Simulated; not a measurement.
# ReAg2Cl5, PBE: a self-consistent calculation at fixed positions

Program: an electronic-structure code (development build), plane waves with its own PAW datasets. The cell is a crystal's, with a point defect. It was generated, and needn't be a real material.

## Input

Lengths are in Å, energies in eV and positions fractional. Keys for the starting density, mixing and convergence are left out.

```yaml
crystal:
  lattice:
    - [6.528977, 0.367489, 0.198438]
    - [-2.946234, 5.743648, -0.138451]
    - [-2.990042, 1.753618, 5.408805]
  atoms:
    - { symbol: Re, position: [0.484173, 0.467648, 0.494074] }
    - { symbol: Ag, position: [0.721713, 0.259803, 0.271939] }
    - { symbol: Ag, position: [0.239586, 0.752463, 0.70565] }
    - { symbol: Cl, position: [0.360169, 0.231713, 0.245004] }
    - { symbol: Cl, position: [0.704267, 0.841038, 0.239682] }
    - { symbol: Cl, position: [0.150732, 0.618148, 0.235465] }
    - { symbol: Cl, position: [0.62934, 0.737182, 0.75145] }
    - { symbol: Cl, position: [0.842228, 0.38844, 0.747509] }
kpoints:
  mp_grid: { grid: [3, 3, 3], shift: [0.5, 0.5, 0.5] }
magnetization:
  spin_polarized: false
scf:
  occupations: { method: fermi_dirac }
  lower_state_search: "off"
hamiltonian:
  pseudopotentials: { kind: paw }
  xc: pbe
basis:
  ecutwfc: 420
```

## Result

- Free energy: -31447.1953 eV per cell, -3930.8994 eV per atom (its zero depends on the PAW datasets)
- Energy extrapolated to zero smearing: -31447.0461 eV per cell
- Valence electrons: 88
- k-points at the start of the run: 14
- Spin: not polarised

Electrons near each atom are the smooth valence density's integral over a sphere (radii in Å: Re 1.40, Ag 1.40, Cl 1.28). The spheres may overlap, only waves up to 11 Å⁻¹ are summed, and the values aren't ionic charges.

| Atom | Electrons |
|---|---|
| Re 1 | 13.44 |
| Ag 2 | 17.97 |
| Ag 3 | 17.81 |
| Cl 4 | 6.35 |
| Cl 5 | 6.14 |
| Cl 6 | 6.20 |
| Cl 7 | 6.20 |
| Cl 8 | 6.24 |

Long-wave Fourier components of the smooth valence density, as its integral over the cell times exp(-iG·r), in electrons:

| h k l | d, Å | Re | Im |
|---|---|---|---|
| 1 0 0 | 5.704 | -16.9 | 4.12 |
| 0 1 0 | 5.590 | -18.1 | 2.76 |
| 0 0 1 | 5.513 | -17.9 | -6.67 |
| 1 -1 -1 | 5.076 | -1.84 | 5.79 |
| 0 1 1 | 4.761 | -19.0 | -1.84 |
| 1 0 -1 | 4.736 | -7.51 | -2.19 |
| 1 -1 0 | 4.676 | -18.9 | -3.03 |
| 1 1 0 | 3.541 | 27.6 | 5.50 |
| 1 0 1 | 3.478 | 27.0 | 7.12 |
| 0 1 -1 | 3.416 | 35.1 | 2.10 |
| 2 -1 -1 | 3.245 | 24.8 | 1.34 |
| 1 -2 -1 | 3.210 | 25.4 | 4.95 |
| 1 -1 -2 | 3.200 | 30.6 | -3.77 |
| 1 1 1 | 3.003 | 0.09 | 1.06 |

This state isn't known to be the ground state.
